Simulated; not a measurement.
# Sb2Be2Na2InTe, a composed functional: a self-consistent calculation at fixed positions

Program: an electronic-structure code (development build), plane waves with its own PAW datasets. The cell is a stack of two films. It was generated, and needn't be a real material.

## Input

Lengths are in Å, energies in eV and positions fractional. Keys for the starting density, mixing and convergence are left out.

```yaml
crystal:
  lattice:
    - [4.241653, -0.000846, 0.002963]
    - [-2.121559, 3.686313, -0.005547]
    - [0.009152, -0.014496, 13.093688]
  atoms:
    - { symbol: Sb, position: [0.584781, 0.100149, 0.25827] }
    - { symbol: Sb, position: [0.924159, 0.785516, 0.58315] }
    - { symbol: Be, position: [0.604419, 0.152699, 0.580453] }
    - { symbol: Be, position: [0.930061, 0.789677, 0.259986] }
    - { symbol: Na, position: [0.192565, 0.372947, 0.067878] }
    - { symbol: Na, position: [0.312273, 0.467913, 0.432262] }
    - { symbol: In, position: [0.577613, 0.238574, 0.898887] }
    - { symbol: Te, position: [0.220787, 0.609207, 0.761919] }
kpoints:
  mp_grid: { grid: [5, 5, 2], shift: [0.0, 0.0, 0.5] }
magnetization:
  spin_polarized: false
scf:
  occupations: { method: fermi_dirac }
  lower_state_search: "off"
hamiltonian:
  pseudopotentials: { kind: paw }
  xc: { exchange: r2scan, correlation: pbe }
basis:
  ecutwfc: 500
```

## Result

- Free energy: -28768.2823 eV per cell, -3596.0353 eV per atom (its zero depends on the PAW datasets)
- Energy extrapolated to zero smearing: -28768.2512 eV per cell
- Valence electrons: 81
- k-points at the start of the run: 25
- Spin: not polarised

Electrons near each atom are the smooth valence density's integral over a sphere (radii in Å: Sb 1.40, Be 1.31, Na 1.40, In 1.40, Te 1.40). The spheres may overlap, only waves up to 11 Å⁻¹ are summed, and the values aren't ionic charges.

| Atom | Electrons |
|---|---|
| Sb 1 | 13.26 |
| Sb 2 | 13.27 |
| Be 3 | 1.73 |
| Be 4 | 1.71 |
| Na 5 | 8.20 |
| Na 6 | 8.27 |
| In 7 | 11.36 |
| Te 8 | 14.10 |

Long-wave Fourier components of the smooth valence density, as its integral over the cell times exp(-iG·r), in electrons:

| h k l | d, Å | Re | Im |
|---|---|---|---|
| 0 0 1 | 13.094 | -3.83 | 7.40 |
| 0 0 2 | 6.547 | -7.01 | 1.85 |
| 0 0 3 | 4.365 | -4.10 | 7.86 |
| 0 1 0 | 3.686 | -8.48 | -4.36 |
| 1 -1 0 | 3.677 | -10.0 | 2.17 |
| 1 0 0 | 3.676 | -5.74 | -9.04 |
| 0 1 -1 | 3.550 | 13.2 | -7.45 |
| 0 1 1 | 3.546 | -15.3 | -27.6 |
| 1 -1 1 | 3.542 | -4.84 | 0.94 |
| 1 0 1 | 3.539 | -2.52 | 7.50 |
| 1 0 -1 | 3.539 | -13.8 | -12.1 |
| 1 -1 -1 | 3.538 | -14.6 | 3.22 |
| 0 0 4 | 3.273 | 6.31 | -9.46 |
| 0 1 -2 | 3.215 | -18.2 | -0.17 |

This state isn't known to be the ground state.
